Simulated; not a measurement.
# Zn2IDyO4, PBE: a self-consistent calculation at fixed positions

Program: an electronic-structure code (development build), plane waves with its own PAW datasets. The cell is a known structure type with other elements put in, then strained and with its atoms displaced. It was generated, and needn't be a real material.

## Input

Lengths are in Å, energies in eV and positions fractional. Keys for the starting density, mixing and convergence are left out.

```yaml
crystal:
  lattice:
    - [3.566383, 0.05846, -0.020289]
    - [0.05846, 3.644157, 0.019689]
    - [-0.04967, 0.048201, 8.801936]
  atoms:
    - { symbol: Zn, position: [0.498645, 0.494169, 0.741353] }
    - { symbol: Zn, position: [0.493014, 0.501697, 0.257361] }
    - { symbol: I, position: [0.993198, 0.991472, 0.502671] }
    - { symbol: Dy, position: [0.99244, 0.992132, 0.998708] }
    - { symbol: O, position: [0.509836, 0.997407, 0.85785] }
    - { symbol: O, position: [0.997659, 0.493025, 0.858953] }
    - { symbol: O, position: [0.49253, 0.008055, 0.139746] }
    - { symbol: O, position: [0.997284, 0.493456, 0.143139] }
kpoints:
  mp_grid: { grid: [5, 5, 2], shift: [0.5, 0.0, 0.5] }
magnetization:
  spin_polarized: false
scf:
  occupations: { method: fermi_dirac }
  lower_state_search: "off"
hamiltonian:
  pseudopotentials: { kind: paw }
  xc: pbe
basis:
  ecutwfc: 420
```

## Result

- Free energy: -27022.7874 eV per cell, -3377.8484 eV per atom (its zero depends on the PAW datasets)
- Energy extrapolated to zero smearing: -27022.5221 eV per cell
- Valence electrons: 85
- k-points at the start of the run: 25
- Spin: not polarised

Electrons near each atom are the smooth valence density's integral over a sphere (radii in Å: Zn 1.40, I 1.40, Dy 1.40, O 0.95). The spheres may overlap, only waves up to 11 Å⁻¹ are summed, and the values aren't ionic charges.

| Atom | Electrons |
|---|---|
| Zn 1 | 11.31 |
| Zn 2 | 11.32 |
| I 3 | 15.07 |
| Dy 4 | 18.40 |
| O 5 | 5.67 |
| O 6 | 5.67 |
| O 7 | 5.66 |
| O 8 | 5.66 |

Long-wave Fourier components of the smooth valence density, as its integral over the cell times exp(-iG·r), in electrons:

| h k l | d, Å | Re | Im |
|---|---|---|---|
| 0 0 1 | 8.801 | 16.4 | 0.42 |
| 0 0 2 | 4.401 | 4.63 | -0.35 |
| 0 1 0 | 3.643 | 7.67 | 0.51 |
| 1 0 0 | 3.565 | 7.52 | 0.92 |
| 0 1 1 | 3.379 | 3.60 | 0.12 |
| 0 1 -1 | 3.353 | 3.27 | -0.66 |
| 1 0 -1 | 3.317 | 4.07 | 0.12 |
| 1 0 1 | 3.291 | 2.63 | 0.53 |
| 0 0 3 | 2.934 | -10.8 | 0.82 |
| 0 1 2 | 2.821 | 37.5 | 1.38 |
| 0 1 -2 | 2.791 | 37.8 | 1.45 |
| 1 0 -2 | 2.786 | 37.6 | 1.27 |
| 1 0 2 | 2.754 | 36.5 | 1.39 |
| 1 1 0 | 2.590 | 19.2 | 2.26 |

This state isn't known to be the ground state.
